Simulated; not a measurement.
# EuGeSe4Yb2, PBE +U: a self-consistent calculation at fixed positions

Program: an electronic-structure code (development build), plane waves with its own PAW datasets. The cell is a known structure type with other elements put in, at an estimated volume. It was generated, and needn't be a real material.

## Input

Lengths are in Å, energies in eV and positions fractional. Keys for the starting density, mixing and convergence are left out.

```yaml
crystal:
  lattice:
    - [-3.592276, 3.592276, 4.224206]
    - [3.592276, -3.592276, 4.224206]
    - [3.592276, 3.592276, -4.224206]
  atoms:
    - { symbol: Eu, position: [0.0, 0.0, 0.0], spin: 7.0 }
    - { symbol: Ge, position: [0.5, 0.5, 0.0] }
    - { symbol: Se, position: [0.46722, 0.46722, 0.60724] }
    - { symbol: Se, position: [0.53278, 0.14002, 0.0] }
    - { symbol: Se, position: [0.85998, 0.85998, 0.39276] }
    - { symbol: Se, position: [0.14002, 0.53278, 0.0] }
    - { symbol: Yb, position: [0.75, 0.25, 0.5], spin: 1.0 }
    - { symbol: Yb, position: [0.25, 0.75, 0.5], spin: 1.0 }
kpoints:
  mp_grid: { grid: [4, 4, 4], shift: [0.0, 0.0, 0.0] }
magnetization:
  spin_polarized: true
scf:
  occupations: { method: gaussian, width: 0.0513 }
hamiltonian:
  pseudopotentials: { kind: paw }
  xc: pbe
  hubbard:
    projectors: atomic
    sites:
      - { species: Eu, l: f, u_eff: 7.29 }
      - { species: Yb, l: f, u_eff: 2.19 }
    double_counting: amf
basis:
  ecutwfc: 420
```

## Result

- Free energy: -62543.6433 eV per cell, -7817.9554 eV per atom (its zero depends on the PAW datasets)
- Energy extrapolated to zero smearing: -62543.6428 eV per cell
- Valence electrons: 143
- k-points at the start of the run: 36 (the crystal's symmetry wasn't imposed)
- Spin: collinear
- Total spin moment of the cell: about 1.0 μB

Electrons near each atom are the smooth valence density's integral over a sphere (radii in Å: Eu 1.40, Ge 1.40, Se 1.40, Yb 1.40). The spheres may overlap, only waves up to 11 Å⁻¹ are summed, and the values aren't ionic charges. The spin moments are the program's own, from other spheres that don't overlap.

| Atom | Electrons | Spin moment, μB |
|---|---|---|
| Eu 1 | 14.75 | 1.00 |
| Ge 2 | 13.07 | 0.00 |
| Se 3 | 15.19 | 0.00 |
| Se 4 | 15.19 | 0.00 |
| Se 5 | 15.19 | 0.00 |
| Se 6 | 15.19 | 0.00 |
| Yb 7 | 22.23 | -0.01 |
| Yb 8 | 22.23 | -0.01 |

Long-wave Fourier components of the smooth valence density, as its integral over the cell times exp(-iG·r), in electrons:

| h k l | d, Å | Re | Im |
|---|---|---|---|
| 0 1 0 | 5.473 | -8.02 | 0.00 |
| 0 1 -1 | 5.473 | -8.02 | 0.00 |
| 1 0 0 | 5.473 | -8.02 | 0.00 |
| 1 0 -1 | 5.473 | -8.02 | 0.00 |
| 0 0 1 | 5.080 | -9.54 | 0.00 |
| 1 -1 0 | 5.080 | -9.54 | 0.00 |
| 1 1 -1 | 4.224 | -39.6 | 0.00 |
| 1 -1 1 | 3.592 | 19.8 | 0.00 |
| 1 -1 -1 | 3.592 | 19.8 | 0.00 |
| 2 0 -1 | 3.248 | 52.7 | -36.2 |
| 0 2 -1 | 3.248 | 52.7 | -36.2 |
| 1 1 0 | 3.248 | 52.7 | 36.2 |
| 1 1 -2 | 3.248 | 52.7 | 36.2 |
| 0 1 1 | 3.003 | 6.03 | -22.0 |

This state isn't known to be the ground state.
